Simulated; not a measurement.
# Al4Ag4, r2SCAN: a self-consistent calculation at fixed positions

Program: an electronic-structure code (development build), plane waves with its own PAW datasets. The cell is strained, with displaced atoms. It was generated, and needn't be a real material.

## Input

Lengths are in Å, energies in eV and positions fractional. Keys for the starting density, mixing and convergence are left out.

```yaml
crystal:
  lattice:
    - [4.283925, 2.522935, 0.087467]
    - [-1.425824, 2.51921, 0.024112]
    - [1.523379, 0.979914, 9.017402]
  atoms:
    - { symbol: Al, position: [0.161173, 0.531748, 0.131947] }
    - { symbol: Al, position: [0.596797, 0.805169, 0.175739] }
    - { symbol: Al, position: [0.345261, 0.032691, 0.864989] }
    - { symbol: Al, position: [0.82892, 0.390047, 0.87477] }
    - { symbol: Ag, position: [0.174502, 0.981021, 0.603617] }
    - { symbol: Ag, position: [0.633869, 0.355302, 0.642414] }
    - { symbol: Ag, position: [0.370085, 0.515661, 0.39169] }
    - { symbol: Ag, position: [0.802833, 0.114443, 0.390036] }
kpoints:
  mp_grid: { grid: [4, 6, 2], shift: [0.0, 0.5, 0.5] }
magnetization:
  spin_polarized: false
scf:
  occupations: { method: methfessel_paxton, width: 0.0465 }
  lower_state_search: "off"
hamiltonian:
  pseudopotentials: { kind: paw }
  xc: r2scan
basis:
  ecutwfc: 500
```

## Result

- Free energy: -32574.0195 eV per cell, -4071.7524 eV per atom (its zero depends on the PAW datasets)
- Energy extrapolated to zero smearing: -32574.0193 eV per cell
- Valence electrons: 88
- k-points at the start of the run: 24
- Spin: not polarised

Electrons near each atom are the smooth valence density's integral over a sphere (radii in Å: Al 1.40, Ag 1.40). The spheres may overlap, only waves up to 11 Å⁻¹ are summed, and the values aren't ionic charges.

| Atom | Electrons |
|---|---|
| Al 1 | 2.09 |
| Al 2 | 2.43 |
| Al 3 | 2.21 |
| Al 4 | 2.05 |
| Ag 5 | 18.40 |
| Ag 6 | 18.45 |
| Ag 7 | 18.66 |
| Ag 8 | 18.41 |

Long-wave Fourier components of the smooth valence density, as its integral over the cell times exp(-iG·r), in electrons:

| h k l | d, Å | Re | Im |
|---|---|---|---|
| 0 0 1 | 8.983 | -47.3 | 1.73 |
| 1 0 0 | 4.857 | -9.76 | 0.80 |
| 1 0 1 | 4.715 | 6.68 | 0.98 |
| 0 0 2 | 4.492 | 5.77 | 0.58 |
| 1 0 -1 | 3.935 | 3.52 | 0.85 |
| 1 0 2 | 3.717 | -2.25 | -7.48 |
| 0 0 3 | 2.994 | 26.2 | -4.62 |
| 1 0 -2 | 2.994 | 7.29 | -3.04 |
| 0 1 0 | 2.894 | 1.54 | -15.0 |
| 1 0 3 | 2.834 | 1.10 | 11.0 |
| 0 1 1 | 2.768 | 0.13 | 13.3 |
| 0 1 -1 | 2.742 | -5.38 | 6.38 |
| 1 1 0 | 2.501 | 34.3 | 4.12 |
| 1 1 1 | 2.490 | -12.3 | -2.09 |

This state isn't known to be the ground state.
